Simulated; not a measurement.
# Sn3Li, r2SCAN: a self-consistent calculation at fixed positions

Program: an electronic-structure code (development build), plane waves with its own PAW datasets. The cell is a known structure type with other elements put in, then strained and with its atoms displaced. It was generated, and needn't be a real material.

## Input

Lengths are in Å, energies in eV and positions fractional. Keys for the starting density, mixing and convergence are left out.

```yaml
crystal:
  lattice:
    - [4.39227, 0.062132, 0.025795]
    - [0.062132, 4.309903, 0.050513]
    - [0.025795, 0.050513, 4.436631]
  atoms:
    - { symbol: Sn, position: [0.984668, 0.479005, 0.504159] }
    - { symbol: Sn, position: [0.472143, 0.043528, 0.490588] }
    - { symbol: Sn, position: [0.511099, 0.511696, 0.98375] }
    - { symbol: Li, position: [0.984445, 0.028917, 0.991546] }
kpoints:
  mp_grid: { grid: [4, 4, 4], shift: [0.5, 0.0, 0.5] }
magnetization:
  spin_polarized: false
scf:
  occupations: { method: gaussian, width: 0.0266 }
  lower_state_search: "off"
hamiltonian:
  pseudopotentials: { kind: paw }
  xc: r2scan
basis:
  ecutwfc: 500
```

## Result

- Free energy: -18320.6229 eV per cell, -4580.1557 eV per atom (its zero depends on the PAW datasets)
- Energy extrapolated to zero smearing: -18320.6226 eV per cell
- Valence electrons: 45
- k-points at the start of the run: 32
- Spin: not polarised

Electrons near each atom are the smooth valence density's integral over a sphere (radii in Å: Sn 1.40, Li 1.40). The spheres may overlap, only waves up to 11 Å⁻¹ are summed, and the values aren't ionic charges.

| Atom | Electrons |
|---|---|
| Sn 1 | 12.35 |
| Sn 2 | 12.34 |
| Sn 3 | 12.33 |
| Li 4 | 2.64 |

Long-wave Fourier components of the smooth valence density, as its integral over the cell times exp(-iG·r), in electrons:

| h k l | d, Å | Re | Im |
|---|---|---|---|
| 0 0 1 | 4.436 | -8.39 | 0.84 |
| 1 0 0 | 4.391 | -8.18 | 0.12 |
| 0 1 0 | 4.308 | -8.58 | -3.80 |
| 1 0 1 | 3.138 | -6.88 | 1.38 |
| 0 1 1 | 3.126 | -6.50 | 2.19 |
| 1 1 0 | 3.119 | -6.48 | -2.45 |
| 1 0 -1 | 3.103 | -6.46 | 1.47 |
| 0 1 -1 | 3.055 | -6.11 | 5.00 |
| 1 -1 0 | 3.032 | -5.73 | -2.72 |
| 1 1 1 | 2.582 | 22.7 | 0.80 |
| 1 1 -1 | 2.523 | 21.8 | -1.25 |
| 1 -1 -1 | 2.513 | 21.6 | 2.23 |
| 1 -1 1 | 2.494 | 21.0 | 4.14 |
| 0 0 2 | 2.218 | 19.1 | 1.76 |

This state isn't known to be the ground state.
